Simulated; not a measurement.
# Sr2InTaO6, HSE06: a self-consistent calculation at fixed positions

Program: an electronic-structure code (development build), plane waves with its own PAW datasets. The cell matches entry 1544361 of the Crystallography Open Database, at 1.016 times its volume per atom.

## Input

Lengths are in Å, energies in eV and positions fractional. Keys for the starting density, mixing and convergence are left out.

```yaml
crystal:
  lattice:
    - [0.0, 5.809983, 0.0]
    - [5.809983, 0.0, 0.0]
    - [2.904992, 2.904992, -4.118911]
  atoms:
    - { symbol: Sr, position: [0.75, 0.25, 0.5] }
    - { symbol: Sr, position: [0.25, 0.75, 0.5] }
    - { symbol: In, position: [0.0, 0.0, 0.0] }
    - { symbol: Ta, position: [0.5, 0.5, 0.0] }
    - { symbol: O, position: [0.2641, 0.2641, 0.4718] }
    - { symbol: O, position: [0.7359, 0.7359, 0.5282] }
    - { symbol: O, position: [0.28, 0.2229, 0.0] }
    - { symbol: O, position: [0.2229, 0.72, 0.0] }
    - { symbol: O, position: [0.72, 0.7771, 0.0] }
    - { symbol: O, position: [0.7771, 0.28, 0.0] }
kpoints:
  mp_grid: { grid: [2, 2, 3], shift: [0, 0, 0] }
magnetization:
  spin_polarized: false
scf:
  occupations: { method: fermi_dirac }
hamiltonian:
  pseudopotentials: { kind: paw }
  xc: hse06
basis:
  ecutwfc: 420
```

## Result

The hybrid ran on the mesh above. Its free energy and density were then corrected to a 4×4×5 mesh, by adding the change that a PBE run showed between the two meshes.

- Free energy: -26043.2205 eV per cell, -2604.3220 eV per atom (its zero depends on the PAW datasets)
- Valence electrons: 82
- k-points at the start of the run: 8
- Spin: not polarised

Electrons near each atom are the smooth valence density's integral over a sphere (radii in Å: Sr 1.40, In 1.40, Ta 1.40, O 0.95). The spheres may overlap, only waves up to 11 Å⁻¹ are summed, and the values aren't ionic charges.

| Atom | Electrons |
|---|---|
| Sr 1 | 7.96 |
| Sr 2 | 7.96 |
| In 3 | 11.85 |
| Ta 4 | 11.66 |
| O 5 | 5.78 |
| O 6 | 5.78 |
| O 7 | 5.76 |
| O 8 | 5.76 |
| O 9 | 5.76 |
| O 10 | 5.76 |

Long-wave Fourier components of the smooth valence density, as the integral over the cell of the density times exp(-iG·r), in electrons:

| h k l | d, Å | Re | Im |
|---|---|---|---|
| 0 1 0 | 4.748 | -0.47 | 0.00 |
| 0 1 1 | 4.748 | -0.47 | 0.00 |
| 1 0 0 | 4.748 | -0.47 | 0.00 |
| 1 0 1 | 4.748 | -0.47 | 0.00 |
| 0 0 1 | 4.119 | 16.1 | 0.00 |
| 1 1 1 | 4.108 | 15.2 | 0.00 |
| 1 -1 0 | 4.108 | 15.2 | 0.00 |
| 1 1 0 | 2.909 | 12.9 | 0.00 |
| 1 1 2 | 2.909 | 12.9 | 0.00 |
| 1 -1 1 | 2.909 | 12.9 | 0.00 |
| 1 -1 -1 | 2.909 | 12.9 | 0.00 |
| 0 2 1 | 2.905 | 14.5 | 0.00 |
| 2 0 1 | 2.905 | 14.5 | 0.00 |
| 0 1 2 | 2.483 | 3.33 | 0.00 |

This state isn't known to be the ground state.
